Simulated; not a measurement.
# Au2Ca2Bi2, PBE: a self-consistent calculation at fixed positions

Program: an electronic-structure code (development build), plane waves with its own PAW datasets. The cell is a known structure type with other elements put in, then strained and with its atoms displaced. It was generated, and needn't be a real material.

## Input

Lengths are in Å, energies in eV and positions fractional. Keys for the starting density, mixing and convergence are left out.

```yaml
crystal:
  lattice:
    - [2.339913, 4.045849, 0.030855]
    - [-2.353248, 4.053548, -0.002556]
    - [0.056499, 0.027629, 7.937166]
  atoms:
    - { symbol: Au, position: [0.370573, 0.329395, 0.245996] }
    - { symbol: Au, position: [0.642314, 0.694845, 0.747834] }
    - { symbol: Ca, position: [0.964572, 0.037773, 0.970244] }
    - { symbol: Ca, position: [0.080749, 0.002584, 0.512877] }
    - { symbol: Bi, position: [0.382677, 0.287064, 0.804571] }
    - { symbol: Bi, position: [0.692877, 0.574128, 0.227178] }
kpoints:
  mp_grid: { grid: [5, 5, 3], shift: [0.5, 0.5, 0.0] }
magnetization:
  spin_polarized: false
scf:
  occupations: { method: fermi_dirac, width: 0.0293 }
  lower_state_search: "off"
hamiltonian:
  pseudopotentials: { kind: paw }
  xc: pbe
basis:
  ecutwfc: 420
```

## Result

- Free energy: -54726.4089 eV per cell, -9121.0681 eV per atom (its zero depends on the PAW datasets)
- Energy extrapolated to zero smearing: -54726.4076 eV per cell
- Valence electrons: 88
- k-points at the start of the run: 38
- Spin: not polarised

Electrons near each atom are the smooth valence density's integral over a sphere (radii in Å: Au 1.40, Ca 1.40, Bi 1.40). The spheres may overlap, only waves up to 11 Å⁻¹ are summed, and the values aren't ionic charges.

| Atom | Electrons |
|---|---|
| Au 1 | 18.12 |
| Au 2 | 18.04 |
| Ca 3 | 8.62 |
| Ca 4 | 8.39 |
| Bi 5 | 13.20 |
| Bi 6 | 13.24 |

Long-wave Fourier components of the smooth valence density, as the integral over the cell of the density times exp(-iG·r), in electrons:

| h k l | d, Å | Re | Im |
|---|---|---|---|
| 0 0 1 | 7.936 | 6.57 | 1.70 |
| 0 1 0 | 4.066 | -9.85 | -6.31 |
| 1 0 0 | 4.054 | -17.5 | 1.71 |
| 1 1 0 | 4.050 | -5.22 | -3.41 |
| 0 0 2 | 3.968 | -33.0 | 3.88 |
| 1 0 1 | 3.634 | -7.92 | 2.44 |
| 0 1 -1 | 3.632 | 9.15 | -14.3 |
| 1 1 1 | 3.617 | 6.66 | 0.54 |
| 0 1 1 | 3.606 | -13.6 | 5.47 |
| 1 1 -1 | 3.597 | -8.39 | 9.51 |
| 1 0 -1 | 3.588 | 3.23 | 4.10 |
| 1 0 2 | 2.859 | 35.1 | -5.88 |
| 0 1 -2 | 2.853 | 21.1 | -1.84 |
| 1 1 2 | 2.844 | 15.9 | -2.27 |

This state isn't known to be the ground state.
